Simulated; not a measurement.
# Be17O18, PBE +U: a self-consistent calculation at fixed positions

Program: an electronic-structure code (development build), plane waves with its own PAW datasets. The cell is a crystal's, with a point defect. It was generated, and needn't be a real material.

## Input

Lengths are in Å, energies in eV and positions fractional. Keys for the starting density, mixing and convergence are left out.

```yaml
crystal:
  lattice:
    - [8.0711007, 0.0, 0.0]
    - [-4.03555035, 6.98977824, 0.0]
    - [0.0, 0.0, 4.34494254]
  atoms:
    - { symbol: Be, position: [0.105229111, 0.226998202, 0.006405498] }
    - { symbol: Be, position: [0.111111111, 0.555555556, 0.0] }
    - { symbol: Be, position: [0.444444444, 0.888888889, 0.0] }
    - { symbol: Be, position: [0.455102424, 0.226998202, 0.006405498] }
    - { symbol: Be, position: [0.444444444, 0.555555556, 0.0] }
    - { symbol: Be, position: [0.777777778, 0.888888889, 0.0] }
    - { symbol: Be, position: [0.777777778, 0.222222222, 0.0] }
    - { symbol: Be, position: [0.777777778, 0.555555556, 0.0] }
    - { symbol: Be, position: [0.222222222, 0.777777778, 0.5] }
    - { symbol: Be, position: [0.221855762, 0.110378191, 0.481706034] }
    - { symbol: Be, position: [0.222222222, 0.444444444, 0.5] }
    - { symbol: Be, position: [0.555555556, 0.777777778, 0.5] }
    - { symbol: Be, position: [0.555555556, 0.111111111, 0.5] }
    - { symbol: Be, position: [0.555555556, 0.444444444, 0.5] }
    - { symbol: Be, position: [0.888888889, 0.777777778, 0.5] }
    - { symbol: Be, position: [0.888888889, 0.111111111, 0.5] }
    - { symbol: Be, position: [0.888888889, 0.444444444, 0.5] }
    - { symbol: O, position: [0.111111111, 0.888888889, 0.404237546] }
    - { symbol: O, position: [0.111111111, 0.222222222, 0.379] }
    - { symbol: O, position: [0.111111111, 0.555555556, 0.379] }
    - { symbol: O, position: [0.444444444, 0.888888889, 0.379] }
    - { symbol: O, position: [0.444444444, 0.222222222, 0.379] }
    - { symbol: O, position: [0.444444444, 0.555555556, 0.379] }
    - { symbol: O, position: [0.777777778, 0.888888889, 0.379] }
    - { symbol: O, position: [0.777777778, 0.222222222, 0.379] }
    - { symbol: O, position: [0.777777778, 0.555555556, 0.379] }
    - { symbol: O, position: [0.229652171, 0.770347829, 0.870908786] }
    - { symbol: O, position: [0.229652171, 0.125971009, 0.870908786], spin: 1.0 }
    - { symbol: O, position: [0.222222222, 0.444444444, 0.879] }
    - { symbol: O, position: [0.555555556, 0.777777778, 0.879] }
    - { symbol: O, position: [0.555555556, 0.111111111, 0.879] }
    - { symbol: O, position: [0.555555556, 0.444444444, 0.879] }
    - { symbol: O, position: [0.874028991, 0.770347829, 0.870908786] }
    - { symbol: O, position: [0.888888889, 0.111111111, 0.879] }
    - { symbol: O, position: [0.888888889, 0.444444444, 0.879] }
kpoints:
  mp_grid: { grid: [3, 3, 4], shift: [0.0, 0.0, 0.5] }
magnetization:
  spin_polarized: true
scf:
  occupations: { method: gaussian, width: 0.0403 }
hamiltonian:
  pseudopotentials: { kind: paw }
  xc: pbe
  hubbard:
    projectors: all-electron-ortho-atomic
    sites: [{ species: O, l: p, u_eff: 5.79 }]
basis:
  ecutwfc: 420
total_charge: -1
```

## Result

- Free energy: -11807.7908 eV per cell, -337.3655 eV per atom (its zero depends on the PAW datasets)
- Energy extrapolated to zero smearing: -11807.7908 eV per cell
- Valence electrons: 143
- k-points at the start of the run: 12
- Spin: collinear
- Total spin moment of the cell: about 1.0 μB

Electrons near each atom are the smooth valence density's integral over a sphere (radii in Å: Be 1.31, O 0.95). The spheres may overlap, only waves up to 11 Å⁻¹ are summed, and the values aren't ionic charges. The spin moments are the program's own, from other spheres that don't overlap.

| Atom | Electrons | Spin moment, μB |
|---|---|---|
| Be 1 | 4.65 | 0.00 |
| Be 2 | 4.65 | 0.00 |
| Be 3 | 4.64 | 0.00 |
| Be 4 | 4.65 | 0.00 |
| Be 5 | 4.50 | 0.00 |
| Be 6 | 4.64 | 0.00 |
| Be 7 | 4.54 | 0.00 |
| Be 8 | 4.65 | 0.00 |
| Be 9 | 4.69 | 0.00 |
| Be 10 | 4.66 | 0.00 |
| Be 11 | 4.51 | 0.00 |
| Be 12 | 4.51 | 0.00 |
| Be 13 | 4.51 | 0.00 |
| Be 14 | 4.51 | 0.00 |
| Be 15 | 4.69 | 0.00 |
| Be 16 | 4.51 | 0.00 |
| Be 17 | 4.52 | 0.00 |
| O 18 | 5.67 | 0.62 |
| O 19 | 6.03 | 0.00 |
| O 20 | 6.02 | 0.00 |
| O 21 | 6.02 | 0.00 |
| O 22 | 6.03 | 0.00 |
| O 23 | 6.02 | 0.00 |
| O 24 | 6.02 | 0.00 |
| O 25 | 6.02 | 0.00 |
| O 26 | 6.02 | 0.00 |
| O 27 | 5.96 | 0.03 |
| O 28 | 5.88 | 0.06 |
| O 29 | 6.03 | 0.00 |
| O 30 | 6.02 | 0.00 |
| O 31 | 6.02 | 0.00 |
| O 32 | 6.03 | 0.00 |
| O 33 | 5.96 | 0.03 |
| O 34 | 6.02 | 0.00 |
| O 35 | 6.02 | 0.00 |

Long-wave Fourier components of the smooth valence density, as its integral over the cell times exp(-iG·r), in electrons:

| h k l | d, Å | Re | Im |
|---|---|---|---|
| 1 0 0 | 6.990 | -2.04 | 1.33 |
| 1 -1 0 | 6.990 | -0.13 | 2.44 |
| 0 1 0 | 6.990 | -2.12 | -1.23 |
| 0 0 1 | 4.345 | -1.58 | 1.50 |
| 2 -1 0 | 4.036 | 1.25 | 2.16 |
| 1 1 0 | 4.036 | -2.28 | 0.02 |
| 1 -2 0 | 4.036 | 1.12 | 1.98 |
| 1 0 1 | 3.690 | -0.99 | 1.34 |
| 1 0 -1 | 3.690 | -2.03 | 0.84 |
| 1 -1 1 | 3.690 | 0.28 | 2.18 |
| 1 -1 -1 | 3.690 | -0.66 | 1.53 |
| 0 1 1 | 3.690 | -2.28 | -0.87 |
| 0 1 -1 | 3.690 | -0.81 | -1.23 |
| 2 0 0 | 3.495 | -1.45 | 1.81 |

This state isn't known to be the ground state.
